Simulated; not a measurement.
# O4Bi2IEr, PBE: a self-consistent calculation at fixed positions

Program: an electronic-structure code (development build), plane waves with its own PAW datasets. The cell is strained, with displaced atoms. It was generated, and needn't be a real material.

## Input

Lengths are in Å, energies in eV and positions fractional. Keys for the starting density, mixing and convergence are left out.

```yaml
crystal:
  lattice:
    - [3.879352, -0.007695, 0.00182]
    - [-0.007695, 3.87965, -0.002794]
    - [0.004471, -0.006864, 9.500387]
  atoms:
    - { symbol: O, position: [0.01433, 0.530897, 0.150461] }
    - { symbol: O, position: [0.496571, 0.011758, 0.161194] }
    - { symbol: O, position: [0.946899, 0.498733, 0.865742] }
    - { symbol: O, position: [0.503561, 0.968902, 0.857462] }
    - { symbol: Bi, position: [0.423048, 0.437341, 0.226696] }
    - { symbol: Bi, position: [0.563117, 0.558043, 0.7443] }
    - { symbol: I, position: [0.97368, 0.964161, 0.499528] }
    - { symbol: Er, position: [0.995048, 0.9241, 0.997601] }
kpoints:
  mp_grid: { grid: [5, 5, 2], shift: [0.5, 0.5, 0.0] }
magnetization:
  spin_polarized: false
scf:
  occupations: { method: fermi_dirac }
  lower_state_search: "off"
hamiltonian:
  pseudopotentials: { kind: paw }
  xc: pbe
basis:
  ecutwfc: 420
```

## Result

- Free energy: -46660.3848 eV per cell, -5832.5481 eV per atom (its zero depends on the PAW datasets)
- Energy extrapolated to zero smearing: -46660.0607 eV per cell
- Valence electrons: 93
- k-points at the start of the run: 26
- Spin: not polarised

Electrons near each atom are the smooth valence density's integral over a sphere (radii in Å: O 0.95, Bi 1.40, I 1.40, Er 1.40). The spheres may overlap, only waves up to 11 Å⁻¹ are summed, and the values aren't ionic charges.

| Atom | Electrons |
|---|---|
| O 1 | 5.94 |
| O 2 | 5.90 |
| O 3 | 5.84 |
| O 4 | 5.78 |
| Bi 5 | 13.84 |
| Bi 6 | 13.22 |
| I 7 | 15.11 |
| Er 8 | 20.23 |

Long-wave Fourier components of the smooth valence density, as its integral over the cell times exp(-iG·r), in electrons:

| h k l | d, Å | Re | Im |
|---|---|---|---|
| 0 0 1 | 9.500 | 20.3 | -0.36 |
| 0 0 2 | 4.750 | 4.00 | -2.66 |
| 0 1 0 | 3.880 | 8.54 | 11.7 |
| 1 0 0 | 3.879 | 10.7 | 3.00 |
| 0 1 -1 | 3.594 | 8.72 | 5.24 |
| 1 0 1 | 3.593 | -5.29 | -1.67 |
| 1 0 -1 | 3.590 | 13.6 | -0.97 |
| 0 1 1 | 3.590 | -5.34 | 4.97 |
| 0 0 3 | 3.167 | -15.3 | 2.83 |
| 0 1 -2 | 3.007 | 37.4 | 5.67 |
| 1 0 2 | 3.006 | 36.7 | 5.20 |
| 1 0 -2 | 3.003 | 42.6 | -0.02 |
| 0 1 2 | 3.003 | 34.9 | 11.7 |
| 1 -1 0 | 2.749 | 19.1 | -7.37 |

This state isn't known to be the ground state.
